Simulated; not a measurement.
# CaMg2As2, PBE: a self-consistent calculation at fixed positions

Program: an electronic-structure code (development build), plane waves with its own PAW datasets. The cell is strained, with displaced atoms. It was generated, and needn't be a real material.

## Input

Lengths are in Å, energies in eV and positions fractional. Keys for the starting density, mixing and convergence are left out.

```yaml
crystal:
  lattice:
    - [2.160369, 3.767591, -0.158061]
    - [-2.342014, 3.872464, -0.013036]
    - [-0.238256, -0.162286, 7.240455]
  atoms:
    - { symbol: Ca, position: [0.995589, 0.964394, 0.011852] }
    - { symbol: Mg, position: [0.345217, 0.317001, 0.613849] }
    - { symbol: Mg, position: [0.71031, 0.646082, 0.379162] }
    - { symbol: As, position: [0.31344, 0.367629, 0.209242] }
    - { symbol: As, position: [0.694776, 0.650184, 0.751685] }
kpoints:
  mp_grid: { grid: [5, 5, 3], shift: [0.5, 0.0, 0.0] }
magnetization:
  spin_polarized: false
scf:
  occupations: { method: fermi_dirac }
  lower_state_search: "off"
hamiltonian:
  pseudopotentials: { kind: paw }
  xc: pbe
basis:
  ecutwfc: 420
```

## Result

- Free energy: -15380.8263 eV per cell, -3076.1653 eV per atom (its zero depends on the PAW datasets)
- Energy extrapolated to zero smearing: -15380.8263 eV per cell
- Valence electrons: 60
- k-points at the start of the run: 38
- Spin: not polarised

Electrons near each atom are the smooth valence density's integral over a sphere (radii in Å: Ca 1.40, Mg 1.40, As 1.40). The spheres may overlap, only waves up to 11 Å⁻¹ are summed, and the values aren't ionic charges.

| Atom | Electrons |
|---|---|
| Ca 1 | 8.44 |
| Mg 2 | 8.89 |
| Mg 3 | 8.91 |
| As 4 | 14.13 |
| As 5 | 14.11 |

Long-wave Fourier components of the smooth valence density, as the integral over the cell of the density times exp(-iG·r), in electrons:

| h k l | d, Å | Re | Im |
|---|---|---|---|
| 0 0 1 | 7.223 | -1.20 | -0.48 |
| 0 1 0 | 3.956 | -16.3 | 1.44 |
| 1 1 0 | 3.814 | -13.9 | 3.14 |
| 1 0 0 | 3.789 | -8.07 | 1.49 |
| 0 0 2 | 3.611 | -13.4 | -6.26 |
| 0 1 1 | 3.521 | 1.54 | 1.66 |
| 1 0 -1 | 3.471 | 20.9 | -1.33 |
| 1 1 -1 | 3.440 | 0.40 | 5.01 |
| 0 1 -1 | 3.421 | 17.8 | -1.16 |
| 1 1 1 | 3.309 | 21.2 | 1.85 |
| 1 0 1 | 3.251 | -1.37 | -4.32 |
| 1 0 -2 | 2.725 | 27.3 | -4.63 |
| 0 1 2 | 2.714 | 0.56 | -0.12 |
| 1 1 -2 | 2.686 | -2.61 | 1.70 |

This state isn't known to be the ground state.
